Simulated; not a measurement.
# PrAg4Sb2, r2SCAN: a self-consistent calculation at fixed positions

Program: an electronic-structure code (development build), plane waves with its own PAW datasets. The cell is a known structure type with other elements put in, at an estimated volume. It was generated, and needn't be a real material.

## Input

Lengths are in Å, energies in eV and positions fractional. Keys for the starting density, mixing and convergence are left out.

```yaml
crystal:
  lattice:
    - [2.321933, 4.021698, 0.0]
    - [-2.321933, 4.021698, 0.0]
    - [0.0, -2.681132, 8.090239]
  atoms:
    - { symbol: Pr, position: [0.0, 0.0, 0.0] }
    - { symbol: Ag, position: [0.14196, 0.14196, 0.42588] }
    - { symbol: Ag, position: [0.85804, 0.85804, 0.57412] }
    - { symbol: Ag, position: [0.43411, 0.43411, 0.30233] }
    - { symbol: Ag, position: [0.56589, 0.56589, 0.69767] }
    - { symbol: Sb, position: [0.25634, 0.25634, 0.76902] }
    - { symbol: Sb, position: [0.74366, 0.74366, 0.23098] }
kpoints:
  mp_grid: { grid: [5, 5, 3], shift: [0.0, 0.0, 0.0] }
magnetization:
  spin_polarized: false
scf:
  occupations: { method: fermi_dirac }
  lower_state_search: standard
hamiltonian:
  pseudopotentials: { kind: paw }
  xc: r2scan
basis:
  ecutwfc: 500
```

## Result

- Free energy: -50363.6762 eV per cell, -7194.8109 eV per atom (its zero depends on the PAW datasets)
- Energy extrapolated to zero smearing: -50363.4819 eV per cell
- Valence electrons: 119
- k-points at the start of the run: 24
- Spin: not polarised

Electrons near each atom are the smooth valence density's integral over a sphere (radii in Å: Pr 1.40, Ag 1.40, Sb 1.40). The spheres may overlap, only waves up to 11 Å⁻¹ are summed, and the values aren't ionic charges.

| Atom | Electrons |
|---|---|
| Pr 1 | 10.39 |
| Ag 2 | 18.12 |
| Ag 3 | 18.12 |
| Ag 4 | 18.18 |
| Ag 5 | 18.18 |
| Sb 6 | 13.27 |
| Sb 7 | 13.27 |

Long-wave Fourier components of the smooth valence density, as its integral over the cell times exp(-iG·r), in electrons:

| h k l | d, Å | Re | Im |
|---|---|---|---|
| 0 0 1 | 8.090 | -28.8 | 0.00 |
| 0 0 2 | 4.045 | -19.2 | 0.00 |
| 0 1 0 | 3.968 | -1.78 | 0.00 |
| 1 0 0 | 3.968 | -1.78 | 0.00 |
| 1 1 -1 | 3.968 | -1.78 | 0.00 |
| 1 1 0 | 3.817 | -0.14 | 0.00 |
| 0 1 -1 | 3.817 | -0.14 | 0.00 |
| 1 0 -1 | 3.817 | -0.14 | 0.00 |
| 0 1 1 | 3.352 | -1.55 | 0.00 |
| 1 0 1 | 3.352 | -1.55 | 0.00 |
| 1 1 -2 | 3.352 | -1.55 | 0.00 |
| 0 1 -2 | 3.097 | 8.08 | 0.00 |
| 1 0 -2 | 3.097 | 8.08 | 0.00 |
| 1 1 1 | 3.097 | 8.09 | 0.00 |

This state isn't known to be the ground state.
